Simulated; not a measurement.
# Ge2Cd2Ba, PBE: a self-consistent calculation at fixed positions

Program: an electronic-structure code (development build), plane waves with its own PAW datasets. The cell is strained, with displaced atoms. It was generated, and needn't be a real material.

## Input

Lengths are in Å, energies in eV and positions fractional. Keys for the starting density, mixing and convergence are left out.

```yaml
crystal:
  lattice:
    - [0.008353, 4.678262, 0.009775]
    - [4.684613, 0.008353, -0.003777]
    - [2.351101, 2.331355, -5.723228]
  atoms:
    - { symbol: Ge, position: [0.389522, 0.394604, 0.221403] }
    - { symbol: Ge, position: [0.60454, 0.60347, 0.788195] }
    - { symbol: Cd, position: [0.739502, 0.245829, 0.501663] }
    - { symbol: Cd, position: [0.250773, 0.743546, 0.496468] }
    - { symbol: Ba, position: [0.002577, 0.003362, 0.003293] }
kpoints:
  mp_grid: { grid: [4, 4, 3], shift: [0.0, 0.5, 0.5] }
magnetization:
  spin_polarized: false
scf:
  occupations: { method: fermi_dirac }
  lower_state_search: "off"
hamiltonian:
  pseudopotentials: { kind: paw }
  xc: pbe
basis:
  ecutwfc: 420
```

## Result

- Free energy: -31050.2249 eV per cell, -6210.0450 eV per atom (its zero depends on the PAW datasets)
- Energy extrapolated to zero smearing: -31050.1986 eV per cell
- Valence electrons: 78
- k-points at the start of the run: 24
- Spin: not polarised

Electrons near each atom are the smooth valence density's integral over a sphere (radii in Å: Ge 1.40, Cd 1.40, Ba 1.40). The spheres may overlap, only waves up to 11 Å⁻¹ are summed, and the values aren't ionic charges.

| Atom | Electrons |
|---|---|
| Ge 1 | 12.96 |
| Ge 2 | 12.94 |
| Cd 3 | 18.75 |
| Cd 4 | 18.76 |
| Ba 5 | 7.35 |

Long-wave Fourier components of the smooth valence density, as its integral over the cell times exp(-iG·r), in electrons:

| h k l | d, Å | Re | Im |
|---|---|---|---|
| 0 0 1 | 5.726 | -23.0 | -0.50 |
| 0 1 1 | 4.338 | -11.1 | 0.21 |
| 1 0 0 | 4.337 | -13.5 | -0.46 |
| 0 1 0 | 4.333 | -12.8 | -0.24 |
| 1 0 1 | 4.324 | -11.5 | 0.01 |
| 1 1 1 | 3.316 | -4.22 | -2.34 |
| 1 -1 0 | 3.304 | -4.27 | 0.36 |
| 1 0 -1 | 2.964 | 13.4 | 0.47 |
| 0 1 2 | 2.962 | 11.4 | -0.75 |
| 0 1 -1 | 2.957 | 11.4 | 0.29 |
| 1 0 2 | 2.952 | 12.0 | -0.56 |
| 1 1 0 | 2.872 | 33.6 | 1.67 |
| 1 1 2 | 2.867 | 32.5 | 1.61 |
| 1 -1 -1 | 2.867 | 32.7 | 0.01 |

This state isn't known to be the ground state.
